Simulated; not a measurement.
# Fe2Nb2O8, a composed functional: a self-consistent calculation at fixed positions

Program: an electronic-structure code (development build), plane waves with its own PAW datasets. The cell matches entry 2002236 of the Crystallography Open Database, at 0.974 times its volume per atom.

## Input

Lengths are in Å, energies in eV and positions fractional. Keys for the starting density, mixing and convergence are left out.

```yaml
crystal:
  lattice:
    - [6.09925835, 1.86872792, 0.0]
    - [6.09925835, -1.86872792, 0.0]
    - [1.96860154, 0.0, -6.20581202]
  atoms:
    - { symbol: Fe, position: [0.1947, 0.1947, 0.2012] }
    - { symbol: Fe, position: [0.8053, 0.8053, 0.7988] }
    - { symbol: Nb, position: [0.1023, 0.1023, 0.7709] }
    - { symbol: Nb, position: [0.8977, 0.8977, 0.2291] }
    - { symbol: O, position: [0.262, 0.262, 0.854] }
    - { symbol: O, position: [0.738, 0.738, 0.146] }
    - { symbol: O, position: [0.362, 0.362, 0.201] }
    - { symbol: O, position: [0.638, 0.638, 0.799] }
    - { symbol: O, position: [0.058, 0.058, 0.131] }
    - { symbol: O, position: [0.942, 0.942, 0.869] }
    - { symbol: O, position: [0.135, 0.135, 0.489] }
    - { symbol: O, position: [0.865, 0.865, 0.511] }
kpoints:
  mp_grid: { grid: [5, 5, 3], shift: [0.5, 0.5, 0.0] }
magnetization:
  spin_polarized: false
scf:
  occupations: { method: fermi_dirac }
  lower_state_search: "off"
hamiltonian:
  pseudopotentials: { kind: paw }
  xc: { exchange: { pbe: 0.76, rpw86: 0.24 }, correlation: vwn5 }
basis:
  ecutwfc: 420
```

## Result

- Free energy: -22863.7410 eV per cell, -1905.3118 eV per atom (its zero depends on the PAW datasets)
- Energy extrapolated to zero smearing: -22863.5755 eV per cell
- Valence electrons: 106
- k-points at the start of the run: 24
- Spin: not polarised

Electrons near each atom are the smooth valence density's integral over a sphere (radii in Å: Fe 1.40, Nb 1.40, O 0.95). The spheres may overlap, only waves up to 11 Å⁻¹ are summed, and the values aren't ionic charges.

| Atom | Electrons |
|---|---|
| Fe 1 | 16.68 |
| Fe 2 | 16.68 |
| Nb 3 | 12.49 |
| Nb 4 | 12.49 |
| O 5 | 5.73 |
| O 6 | 5.73 |
| O 7 | 5.87 |
| O 8 | 5.87 |
| O 9 | 5.85 |
| O 10 | 5.85 |
| O 11 | 5.87 |
| O 12 | 5.87 |

Long-wave Fourier components of the smooth valence density, as its integral over the cell times exp(-iG·r), in electrons:

| h k l | d, Å | Re | Im |
|---|---|---|---|
| 0 0 1 | 6.206 | 18.2 | 0.00 |
| 1 1 0 | 5.814 | -22.0 | 0.00 |
| 1 1 1 | 5.077 | -1.25 | 0.00 |
| 1 1 -1 | 3.719 | -8.08 | 0.00 |
| 0 1 0 | 3.558 | 29.4 | 0.00 |
| 1 0 0 | 3.558 | 29.4 | 0.00 |
| 0 1 1 | 3.218 | -13.5 | 0.00 |
| 1 0 1 | 3.218 | -13.5 | 0.00 |
| 1 1 2 | 3.163 | 6.67 | 0.00 |
| 0 0 2 | 3.103 | -33.6 | 0.00 |
| 2 2 1 | 3.004 | 33.1 | 0.00 |
| 0 1 -1 | 2.970 | 15.8 | 0.00 |
| 1 0 -1 | 2.970 | 15.8 | 0.00 |
| 2 2 0 | 2.907 | -14.5 | 0.00 |

This state isn't known to be the ground state.
